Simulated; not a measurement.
# AuLi2Sb, a composed functional: a self-consistent calculation at fixed positions

Program: an electronic-structure code (development build), plane waves with its own PAW datasets. The cell is strained, with displaced atoms. It was generated, and needn't be a real material.

## Input

Lengths are in Å, energies in eV and positions fractional. Keys for the starting density, mixing and convergence are left out.

```yaml
crystal:
  lattice:
    - [0.055271, 3.115348, 3.274474]
    - [3.176231, 0.067362, 3.262383]
    - [3.261087, 3.188113, -0.017494]
  atoms:
    - { symbol: Au, position: [0.686322, 0.803099, 0.758229] }
    - { symbol: Li, position: [0.575063, 0.502203, 0.470067] }
    - { symbol: Sb, position: [0.02165, 0.980576, 0.978679] }
    - { symbol: Li, position: [0.199894, 0.299852, 0.24539] }
kpoints:
  mp_grid: { grid: [5, 5, 5], shift: [0.5, 0.0, 0.5] }
magnetization:
  spin_polarized: false
scf:
  occupations: { method: fermi_dirac }
  lower_state_search: "off"
hamiltonian:
  pseudopotentials: { kind: paw }
  xc: { exchange: r2scan, correlation: pbesol }
basis:
  ecutwfc: 500
```

## Result

- Free energy: -20098.4908 eV per cell, -5024.6227 eV per atom (its zero depends on the PAW datasets)
- Energy extrapolated to zero smearing: -20098.4904 eV per cell
- Valence electrons: 40
- k-points at the start of the run: 63
- Spin: not polarised

Electrons near each atom are the smooth valence density's integral over a sphere (radii in Å: Au 1.40, Li 1.40, Sb 1.40). The spheres may overlap, only waves up to 11 Å⁻¹ are summed, and the values aren't ionic charges.

| Atom | Electrons |
|---|---|
| Au 1 | 18.08 |
| Li 2 | 2.82 |
| Sb 3 | 13.41 |
| Li 4 | 2.86 |

Long-wave Fourier components of the smooth valence density, as the integral over the cell of the density times exp(-iG·r), in electrons:

| h k l | d, Å | Re | Im |
|---|---|---|---|
| 0 0 1 | 3.756 | 9.16 | 12.8 |
| 1 1 1 | 3.730 | 8.58 | -9.87 |
| 1 0 0 | 3.640 | 3.72 | 10.1 |
| 0 1 0 | 3.622 | 11.9 | 12.1 |
| 1 1 0 | 3.277 | -3.26 | -1.88 |
| 0 1 1 | 3.188 | -2.33 | 7.94 |
| 1 0 1 | 3.116 | -2.16 | -5.38 |
| 1 0 -1 | 2.296 | 17.2 | 1.52 |
| 1 1 2 | 2.280 | 18.3 | 1.27 |
| 1 2 1 | 2.275 | 17.6 | -2.03 |
| 0 1 -1 | 2.260 | 17.8 | -3.28 |
| 2 1 1 | 2.256 | 17.1 | 2.80 |
| 1 -1 0 | 2.181 | 14.8 | 4.03 |
| 1 1 -1 | 1.976 | 3.61 | 5.43 |

This state isn't known to be the ground state.
